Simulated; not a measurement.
# CuCoP2O6, PBE: a self-consistent calculation at fixed positions

Program: an electronic-structure code (development build), plane waves with its own PAW datasets. The cell is a crystal's, with a point defect. It was generated, and needn't be a real material.

## Input

Lengths are in Å, energies in eV and positions fractional. Keys for the starting density, mixing and convergence are left out.

```yaml
crystal:
  lattice:
    - [1.756742, -4.199247, -0.005763]
    - [2.620753, 2.079735, 4.179264]
    - [-2.601293, -2.069401, 4.17662]
  atoms:
    - { symbol: Cu, position: [0.700851, 0.904744, 0.544531] }
    - { symbol: Co, position: [0.744069, 0.294173, 0.906245] }
    - { symbol: P, position: [0.299513, 0.4163, 0.424959] }
    - { symbol: P, position: [0.115104, 0.79275, 0.014366] }
    - { symbol: O, position: [0.49725, 0.26586, 0.267884] }
    - { symbol: O, position: [0.535618, 0.550972, 0.577804] }
    - { symbol: O, position: [0.237697, 0.558314, 0.126736] }
    - { symbol: O, position: [0.446255, 0.973452, 0.845422] }
    - { symbol: O, position: [0.947561, 0.668874, 0.871725] }
    - { symbol: O, position: [0.964324, 0.967489, 0.136697] }
kpoints:
  mp_grid: { grid: [4, 4, 4], shift: [0.0, 0.0, 0.5] }
magnetization:
  spin_polarized: false
scf:
  occupations: { method: fermi_dirac }
hamiltonian:
  pseudopotentials: { kind: paw }
  xc: pbe
basis:
  ecutwfc: 420
```

## Result

- Free energy: -16661.8129 eV per cell, -1666.1813 eV per atom (its zero depends on the PAW datasets)
- Energy extrapolated to zero smearing: -16661.6719 eV per cell
- Valence electrons: 82
- k-points at the start of the run: 32
- Spin: not polarised

Electrons near each atom are the smooth valence density's integral over a sphere (radii in Å: Cu 1.40, Co 1.39, P 1.39, O 0.95). The spheres may overlap, only waves up to 11 Å⁻¹ are summed, and the values aren't ionic charges.

| Atom | Electrons |
|---|---|
| Cu 1 | 18.56 |
| Co 2 | 16.17 |
| P 3 | 7.05 |
| P 4 | 11.04 |
| O 5 | 5.82 |
| O 6 | 5.78 |
| O 7 | 6.03 |
| O 8 | 5.80 |
| O 9 | 6.11 |
| O 10 | 5.93 |

Long-wave Fourier components of the smooth valence density, as its integral over the cell times exp(-iG·r), in electrons:

| h k l | d, Å | Re | Im |
|---|---|---|---|
| 0 1 0 | 5.097 | 5.27 | 1.61 |
| 0 0 1 | 5.084 | 5.20 | 8.85 |
| 1 0 0 | 4.381 | -9.11 | 22.5 |
| 0 1 1 | 4.178 | -11.0 | -8.87 |
| 1 -1 0 | 3.747 | -5.14 | 4.66 |
| 1 0 1 | 3.739 | -0.48 | -9.26 |
| 0 1 -1 | 3.209 | -5.23 | -13.6 |
| 1 -1 -1 | 3.025 | -21.7 | -8.89 |
| 1 1 1 | 3.022 | 27.9 | -9.48 |
| 1 1 0 | 3.015 | 3.69 | 17.5 |
| 1 0 -1 | 3.014 | 27.7 | -2.84 |
| 1 -1 1 | 3.008 | -20.2 | -30.1 |
| 0 2 1 | 2.558 | -15.2 | -10.0 |
| 0 1 2 | 2.553 | 19.1 | 1.93 |

This state isn't known to be the ground state.
